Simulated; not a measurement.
# Au4Li2Nb2, r2SCAN with spin-orbit coupling: a self-consistent calculation at fixed positions

Program: an electronic-structure code (development build), plane waves with its own PAW datasets. The cell is a known structure type with other elements put in, at an estimated volume. It was generated, and needn't be a real material.

## Input

Lengths are in Å, energies in eV and positions fractional. Keys for the starting density, mixing and convergence are left out.

```yaml
crystal:
  lattice:
    - [1.623807, 2.812515, 0.0]
    - [-1.623807, 2.812515, 0.0]
    - [0.0, 0.0, 12.57707]
  atoms:
    - { symbol: Au, position: [0.3333, 0.3334, 0.128] }
    - { symbol: Au, position: [0.6666, 0.6667, 0.628] }
    - { symbol: Au, position: [0.3333, 0.3334, 0.372] }
    - { symbol: Au, position: [0.6667, 0.6667, 0.872] }
    - { symbol: Li, position: [0.0, 0.0, 0.0] }
    - { symbol: Li, position: [0.0, 0.0, 0.5] }
    - { symbol: Nb, position: [0.0, 0.0, 0.25] }
    - { symbol: Nb, position: [0.0, 0.0, 0.75] }
kpoints:
  mp_grid: { grid: [6, 6, 2], shift: [0.0, 0.0, 0.5] }
magnetization:
  noncollinear: true
  spin_orbit: true
scf:
  occupations: { method: gaussian, width: 0.0638 }
hamiltonian:
  pseudopotentials: { kind: paw_fr }
  xc: r2scan
basis:
  ecutwfc: 500
```

## Result

- Free energy: -62074.1944 eV per cell, -7759.2743 eV per atom (its zero depends on the PAW datasets)
- Energy extrapolated to zero smearing: -62074.1913 eV per cell
- Valence electrons: 108
- k-points at the start of the run: 21
- Spin: spinor wavefunctions, with every site's spin moment under 0.01 μB

Electrons near each atom are the smooth valence density's integral over a sphere (radii in Å: Au 1.40, Li 1.40, Nb 1.40). The spheres may overlap, only waves up to 11 Å⁻¹ are summed, and the values aren't ionic charges.

| Atom | Electrons |
|---|---|
| Au 1 | 18.43 |
| Au 2 | 18.43 |
| Au 3 | 18.43 |
| Au 4 | 18.43 |
| Li 5 | 3.55 |
| Li 6 | 3.55 |
| Nb 7 | 12.23 |
| Nb 8 | 12.23 |

Long-wave Fourier components of the smooth valence density, as its integral over the cell times exp(-iG·r), in electrons:

| h k l | d, Å | Re | Im |
|---|---|---|---|
| 0 0 2 | 6.288 | -19.4 | 0.00 |
| 0 0 4 | 3.144 | -30.3 | 0.00 |
| 0 1 0 | 2.812 | -5.80 | 0.01 |
| 1 1 0 | 2.812 | -5.79 | 0.00 |
| 1 0 0 | 2.812 | -5.79 | 0.00 |
| 0 1 1 | 2.745 | -26.8 | 0.01 |
| 0 1 -1 | 2.745 | 26.8 | -0.01 |
| 1 0 1 | 2.745 | -26.8 | 0.00 |
| 1 0 -1 | 2.745 | 26.8 | 0.01 |
| 1 1 1 | 2.745 | 26.8 | 0.00 |
| 1 1 -1 | 2.745 | -26.8 | 0.01 |
| 0 1 2 | 2.567 | -6.95 | 0.00 |
| 0 1 -2 | 2.567 | -6.95 | 0.00 |
| 1 0 2 | 2.567 | -6.95 | 0.01 |

This state isn't known to be the ground state.
